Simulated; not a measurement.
# Ga2Sb2, PBE: a self-consistent calculation at fixed positions

Program: an electronic-structure code (development build), plane waves with its own PAW datasets. The cell is strained, with displaced atoms. It was generated, and needn't be a real material.

## Input

Lengths are in Å, energies in eV and positions fractional. Keys for the starting density, mixing and convergence are left out.

```yaml
crystal:
  lattice:
    - [-3.119736, 6.243134, 3.129277]
    - [3.106464, -0.004749, 3.125503]
    - [3.077498, 3.08834, 0.024216]
  atoms:
    - { symbol: Ga, position: [0.999466, 0.991703, 0.988614] }
    - { symbol: Ga, position: [0.498519, 0.517367, 0.008271] }
    - { symbol: Sb, position: [0.119061, 0.358173, 0.26038] }
    - { symbol: Sb, position: [0.635078, 0.897881, 0.227463] }
kpoints:
  mp_grid: { grid: [3, 5, 5], shift: [0.0, 0.5, 0.0] }
magnetization:
  spin_polarized: false
scf:
  occupations: { method: fermi_dirac }
  lower_state_search: "off"
hamiltonian:
  pseudopotentials: { kind: paw }
  xc: pbe
basis:
  ecutwfc: 420
```

## Result

- Free energy: -20535.6061 eV per cell, -5133.9015 eV per atom (its zero depends on the PAW datasets)
- Energy extrapolated to zero smearing: -20535.6049 eV per cell
- Valence electrons: 56
- k-points at the start of the run: 38
- Spin: not polarised

Electrons near each atom are the smooth valence density's integral over a sphere (radii in Å: Ga 1.40, Sb 1.40). The spheres may overlap, only waves up to 11 Å⁻¹ are summed, and the values aren't ionic charges.

| Atom | Electrons |
|---|---|
| Ga 1 | 12.07 |
| Ga 2 | 11.97 |
| Sb 3 | 13.14 |
| Sb 4 | 13.15 |

Long-wave Fourier components of the smooth valence density, as its integral over the cell times exp(-iG·r), in electrons:

| h k l | d, Å | Re | Im |
|---|---|---|---|
| 1 0 0 | 7.201 | 0.95 | 0.88 |
| 0 1 0 | 3.756 | 1.85 | -0.24 |
| 0 1 1 | 3.735 | -0.24 | 2.52 |
| 1 0 1 | 3.723 | -0.81 | 1.92 |
| 2 0 0 | 3.601 | 19.3 | -20.0 |
| 1 -1 0 | 3.598 | 19.6 | 21.0 |
| 1 1 1 | 3.590 | 19.5 | 20.0 |
| 0 0 1 | 3.553 | 20.5 | -19.9 |
| 1 1 0 | 3.114 | 0.40 | 0.17 |
| 2 0 1 | 3.106 | 0.16 | 0.19 |
| 1 -1 -1 | 3.095 | 0.03 | 1.03 |
| 2 1 1 | 2.863 | -1.43 | 3.89 |
| 2 -1 0 | 2.861 | 0.36 | -1.81 |
| 1 0 -1 | 2.830 | -1.71 | 0.80 |

This state isn't known to be the ground state.
